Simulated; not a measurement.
# La2Ge2Mg2, a composed functional: a self-consistent calculation at fixed positions

Program: an electronic-structure code (development build), plane waves with its own PAW datasets. The cell is a known structure type with other elements put in, at an estimated volume, with no exact symmetry. It was generated, and needn't be a real material.

## Input

Lengths are in Å, energies in eV and positions fractional. Keys for the starting density, mixing and convergence are left out.

```yaml
crystal:
  lattice:
    - [4.57723006, 0.00560747, 0.0025534]
    - [0.00560747, 4.44363607, -0.0135871]
    - [0.00421361, -0.02242387, 7.30517238]
  atoms:
    - { symbol: La, position: [0.751335, 0.244228, 0.497142] }
    - { symbol: La, position: [0.252939, 0.767044, 0.484776] }
    - { symbol: Ge, position: [0.232284, 0.267706, 0.760928] }
    - { symbol: Ge, position: [0.775831, 0.733506, 0.240866] }
    - { symbol: Mg, position: [0.295355, 0.265787, 0.183062] }
    - { symbol: Mg, position: [0.773941, 0.757431, 0.859558] }
kpoints:
  mp_grid: { grid: [4, 4, 3], shift: [0.5, 0.5, 0.0] }
magnetization:
  spin_polarized: false
scf:
  occupations: { method: fermi_dirac }
  lower_state_search: "off"
hamiltonian:
  pseudopotentials: { kind: paw }
  xc:
    exchange: { pbe: { weight: 1.0, kappa: 0.458, mu: 0.1119 } }
    correlation: lyp
basis:
  ecutwfc: 420
```

## Result

- Free energy: -24551.7880 eV per cell, -4091.9647 eV per atom (its zero depends on the PAW datasets)
- Energy extrapolated to zero smearing: -24551.7170 eV per cell
- Valence electrons: 70
- k-points at the start of the run: 24
- Spin: not polarised

Electrons near each atom are the smooth valence density's integral over a sphere (radii in Å: La 1.40, Ge 1.40, Mg 1.40). The spheres may overlap, only waves up to 11 Å⁻¹ are summed, and the values aren't ionic charges.

| Atom | Electrons |
|---|---|
| La 1 | 8.52 |
| La 2 | 8.54 |
| Ge 3 | 12.93 |
| Ge 4 | 13.08 |
| Mg 5 | 8.89 |
| Mg 6 | 8.78 |

Long-wave Fourier components of the smooth valence density, as its integral over the cell times exp(-iG·r), in electrons:

| h k l | d, Å | Re | Im |
|---|---|---|---|
| 0 0 1 | 7.305 | -6.86 | -2.36 |
| 1 0 0 | 4.577 | 2.06 | 0.15 |
| 0 1 0 | 4.444 | -1.97 | -0.01 |
| 1 0 1 | 3.881 | 8.68 | 4.12 |
| 1 0 -1 | 3.877 | -8.49 | -0.66 |
| 0 1 -1 | 3.807 | -10.2 | 0.89 |
| 0 1 1 | 3.786 | 8.06 | 2.59 |
| 0 0 2 | 3.652 | -17.3 | 3.34 |
| 1 1 0 | 3.192 | -25.1 | 4.32 |
| 1 -1 0 | 3.184 | 25.0 | -2.73 |
| 1 1 -1 | 2.929 | -17.6 | 2.10 |
| 1 -1 1 | 2.925 | 10.6 | -1.23 |
| 1 1 1 | 2.921 | -13.8 | 2.54 |
| 1 -1 -1 | 2.913 | 21.0 | -0.39 |

This state isn't known to be the ground state.
